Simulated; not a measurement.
# Tl4Pb2Hf2S8, PBE: a self-consistent calculation at fixed positions

Program: an electronic-structure code (development build), plane waves with its own PAW datasets. The cell matches entry 4337051 of the Crystallography Open Database, at 1.038 times its volume per atom.

## Input

Lengths are in Å, energies in eV and positions fractional. Keys for the starting density, mixing and convergence are left out.

```yaml
crystal:
  lattice:
    - [0.0, 8.326978, 0.0]
    - [7.830174, -4.163489, 0.0]
    - [2.241294, 0.0, -6.412689]
  atoms:
    - { symbol: Tl, position: [0.62371, 0.49846, 0.76947] }
    - { symbol: Tl, position: [0.12525, 0.50154, 0.73053] }
    - { symbol: Tl, position: [0.37629, 0.50154, 0.23053] }
    - { symbol: Tl, position: [0.87475, 0.49846, 0.26947] }
    - { symbol: Pb, position: [0.62321, 0.0, 0.75] }
    - { symbol: Pb, position: [0.37679, 0.0, 0.25] }
    - { symbol: Hf, position: [0.12089, 0.0, 0.75] }
    - { symbol: Hf, position: [0.87911, 0.0, 0.25] }
    - { symbol: S, position: [0.1977, 0.1916, 0.9972] }
    - { symbol: S, position: [0.0061, 0.8084, 0.5028] }
    - { symbol: S, position: [0.8023, 0.8084, 0.0028] }
    - { symbol: S, position: [0.9939, 0.1916, 0.4972] }
    - { symbol: S, position: [0.4434, 0.2138, 0.5362] }
    - { symbol: S, position: [0.2296, 0.7862, 0.9638] }
    - { symbol: S, position: [0.5566, 0.7862, 0.4638] }
    - { symbol: S, position: [0.7704, 0.2138, 0.0362] }
kpoints:
  mp_grid: { grid: [3, 3, 3], shift: [0.0, 0.0, 0.5] }
magnetization:
  spin_polarized: false
scf:
  occupations: { method: fermi_dirac }
  lower_state_search: "off"
hamiltonian:
  pseudopotentials: { kind: paw }
  xc: pbe
basis:
  ecutwfc: 420
```

## Result

- Free energy: -108263.0423 eV per cell, -6766.4401 eV per atom (its zero depends on the PAW datasets)
- Energy extrapolated to zero smearing: -108263.0422 eV per cell
- Valence electrons: 180
- k-points at the start of the run: 10
- Spin: not polarised

Electrons near each atom are the smooth valence density's integral over a sphere (radii in Å: Tl 1.40, Pb 1.40, Hf 1.40, S 1.32). The spheres may overlap, only waves up to 11 Å⁻¹ are summed, and the values aren't ionic charges.

| Atom | Electrons |
|---|---|
| Tl 1 | 11.15 |
| Tl 2 | 11.15 |
| Tl 3 | 11.15 |
| Tl 4 | 11.15 |
| Pb 5 | 11.84 |
| Pb 6 | 11.84 |
| Hf 7 | 23.84 |
| Hf 8 | 23.84 |
| S 9 | 5.36 |
| S 10 | 5.36 |
| S 11 | 5.36 |
| S 12 | 5.36 |
| S 13 | 5.29 |
| S 14 | 5.29 |
| S 15 | 5.29 |
| S 16 | 5.29 |

Long-wave Fourier components of the smooth valence density, as its integral over the cell times exp(-iG·r), in electrons:

| h k l | d, Å | Re | Im |
|---|---|---|---|
| 0 1 0 | 7.392 | 39.0 | 0.00 |
| 1 0 0 | 7.255 | 22.3 | 0.00 |
| 1 -1 0 | 7.255 | 22.3 | 0.00 |
| 1 0 1 | 5.245 | 18.2 | 0.00 |
| 1 -1 -1 | 5.245 | -18.2 | 0.00 |
| 1 0 -1 | 4.460 | -17.9 | 0.00 |
| 1 -1 1 | 4.460 | 17.9 | 0.00 |
| 1 1 0 | 4.241 | 16.9 | 0.00 |
| 1 -2 0 | 4.241 | 16.9 | 0.00 |
| 2 -1 0 | 4.163 | -0.62 | 0.00 |
| 1 1 1 | 4.116 | 18.8 | 0.00 |
| 1 -2 -1 | 4.116 | -18.8 | 0.00 |
| 0 2 0 | 3.696 | 66.6 | 0.00 |
| 2 0 0 | 3.628 | 2.53 | 0.00 |

This state isn't known to be the ground state.
